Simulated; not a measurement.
# Cd2In4S8, PBE: a self-consistent calculation at fixed positions

Program: an electronic-structure code (development build), plane waves with its own PAW datasets. The cell is a crystal's, with a point defect. It was generated, and needn't be a real material.

## Input

Lengths are in Å, energies in eV and positions fractional. Keys for the starting density, mixing and convergence are left out.

```yaml
crystal:
  lattice:
    - [0.096849, 5.362513, 5.267196]
    - [5.38442, -0.009126, 5.373171]
    - [5.452463, 5.536532, -0.077169]
  atoms:
    - { symbol: Cd, position: [0.993913, 0.000916, 0.997603] }
    - { symbol: Cd, position: [0.249083, 0.250045, 0.24536] }
    - { symbol: In, position: [0.62999, 0.623145, 0.622896] }
    - { symbol: S, position: [0.130313, 0.626987, 0.614366] }
    - { symbol: In, position: [0.616692, 0.631121, 0.12307] }
    - { symbol: In, position: [0.623615, 0.127371, 0.628139] }
    - { symbol: S, position: [0.387906, 0.390474, 0.379898] }
    - { symbol: In, position: [0.409315, 0.863409, 0.863844] }
    - { symbol: S, position: [0.390205, 0.382635, 0.841941] }
    - { symbol: S, position: [0.864739, 0.404561, 0.868221] }
    - { symbol: S, position: [0.833706, 0.392548, 0.389763] }
    - { symbol: S, position: [0.86642, 0.864347, 0.869241] }
    - { symbol: S, position: [0.393285, 0.837859, 0.384766] }
    - { symbol: S, position: [0.865088, 0.868147, 0.405939] }
kpoints:
  mp_grid: { grid: [3, 3, 3], shift: [0.5, 0.0, 0.5] }
magnetization:
  spin_polarized: false
scf:
  occupations: { method: fermi_dirac }
  lower_state_search: "off"
hamiltonian:
  pseudopotentials: { kind: paw }
  xc: pbe
total_charge: -1
basis:
  ecutwfc: 420
```

## Result

- Free energy: -46107.7864 eV per cell, -3293.4133 eV per atom (its zero depends on the PAW datasets)
- Energy extrapolated to zero smearing: -46107.6626 eV per cell
- Valence electrons: 141
- k-points at the start of the run: 14
- Spin: not polarised

Electrons near each atom are the smooth valence density's integral over a sphere (radii in Å: Cd 1.40, In 1.40, S 1.32). The spheres may overlap, only waves up to 11 Å⁻¹ are summed, and the values aren't ionic charges.

| Atom | Electrons |
|---|---|
| Cd 1 | 18.92 |
| Cd 2 | 18.74 |
| In 3 | 11.66 |
| S 4 | 5.03 |
| In 5 | 11.67 |
| In 6 | 11.65 |
| S 7 | 5.33 |
| In 8 | 11.86 |
| S 9 | 5.34 |
| S 10 | 5.32 |
| S 11 | 5.44 |
| S 12 | 5.34 |
| S 13 | 5.34 |
| S 14 | 5.31 |

Long-wave Fourier components of the smooth valence density, as its integral over the cell times exp(-iG·r), in electrons:

| h k l | d, Å | Re | Im |
|---|---|---|---|
| 0 0 1 | 6.349 | 8.66 | 0.96 |
| 0 1 0 | 6.245 | 7.88 | 1.17 |
| 1 1 1 | 6.231 | 7.45 | -0.12 |
| 1 0 0 | 6.084 | -11.0 | 2.45 |
| 1 0 1 | 5.450 | -1.59 | -11.8 |
| 0 1 1 | 5.368 | 0.89 | 11.7 |
| 1 1 0 | 5.356 | -0.18 | -11.6 |
| 0 1 -1 | 3.887 | 31.3 | -0.99 |
| 1 1 2 | 3.884 | 31.2 | 1.33 |
| 1 2 1 | 3.803 | 31.1 | 1.29 |
| 1 0 -1 | 3.780 | 31.4 | 1.09 |
| 1 -1 0 | 3.767 | 31.4 | 2.58 |
| 2 1 1 | 3.757 | 31.1 | 4.11 |
| 1 0 2 | 3.334 | 31.6 | 26.4 |

This state isn't known to be the ground state.
